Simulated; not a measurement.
# Rh2BaB2, a composed functional: a self-consistent calculation at fixed positions

Program: an electronic-structure code (development build), plane waves with its own PAW datasets. The cell is strained, with displaced atoms. It was generated, and needn't be a real material.

## Input

Lengths are in Å, energies in eV and positions fractional. Keys for the starting density, mixing and convergence are left out.

```yaml
crystal:
  lattice:
    - [-0.03898, 3.938215, -0.022648]
    - [3.957605, -0.03898, 0.075604]
    - [1.850686, 1.982158, -5.690935]
  atoms:
    - { symbol: Rh, position: [0.750925, 0.264481, 0.47992] }
    - { symbol: Rh, position: [0.271445, 0.712189, 0.489471] }
    - { symbol: Ba, position: [0.997002, 0.058053, 0.986618] }
    - { symbol: B, position: [0.310437, 0.281095, 0.369486] }
    - { symbol: B, position: [0.705639, 0.722464, 0.606192] }
kpoints:
  mp_grid: { grid: [5, 5, 3], shift: [0.0, 0.0, 0.5] }
magnetization:
  spin_polarized: false
scf:
  occupations: { method: fermi_dirac }
  lower_state_search: "off"
hamiltonian:
  pseudopotentials: { kind: paw }
  xc:
    exchange: { pbe: { weight: 1.0, kappa: 1.226, mu: 0.1734 } }
    correlation: pbe
basis:
  ecutwfc: 420
```

## Result

- Free energy: -18963.2990 eV per cell, -3792.6598 eV per atom (its zero depends on the PAW datasets)
- Energy extrapolated to zero smearing: -18963.2794 eV per cell
- Valence electrons: 50
- k-points at the start of the run: 38
- Spin: not polarised

Electrons near each atom are the smooth valence density's integral over a sphere (radii in Å: Rh 1.40, Ba 1.40, B 1.15). The spheres may overlap, only waves up to 11 Å⁻¹ are summed, and the values aren't ionic charges.

| Atom | Electrons |
|---|---|
| Rh 1 | 16.76 |
| Rh 2 | 16.74 |
| Ba 3 | 7.38 |
| B 4 | 3.06 |
| B 5 | 2.99 |

Long-wave Fourier components of the smooth valence density, as its integral over the cell times exp(-iG·r), in electrons:

| h k l | d, Å | Re | Im |
|---|---|---|---|
| 0 0 1 | 5.714 | -26.0 | -2.52 |
| 0 1 0 | 3.782 | -0.25 | -2.03 |
| 1 0 1 | 3.735 | 5.68 | 0.52 |
| 1 0 0 | 3.710 | 1.98 | 0.26 |
| 0 1 1 | 3.694 | 5.91 | -0.86 |
| 0 0 2 | 2.857 | 23.0 | 4.40 |
| 1 -1 0 | 2.818 | -14.3 | 3.92 |
| 0 1 -1 | 2.797 | 8.41 | -1.52 |
| 1 1 1 | 2.764 | -14.6 | -2.72 |
| 1 0 2 | 2.753 | 2.45 | 0.44 |
| 1 0 -1 | 2.723 | 5.40 | -0.54 |
| 0 1 2 | 2.693 | 2.82 | -0.75 |
| 1 -1 1 | 2.563 | 18.3 | 0.18 |
| 1 1 0 | 2.506 | 18.4 | -0.61 |

This state isn't known to be the ground state.
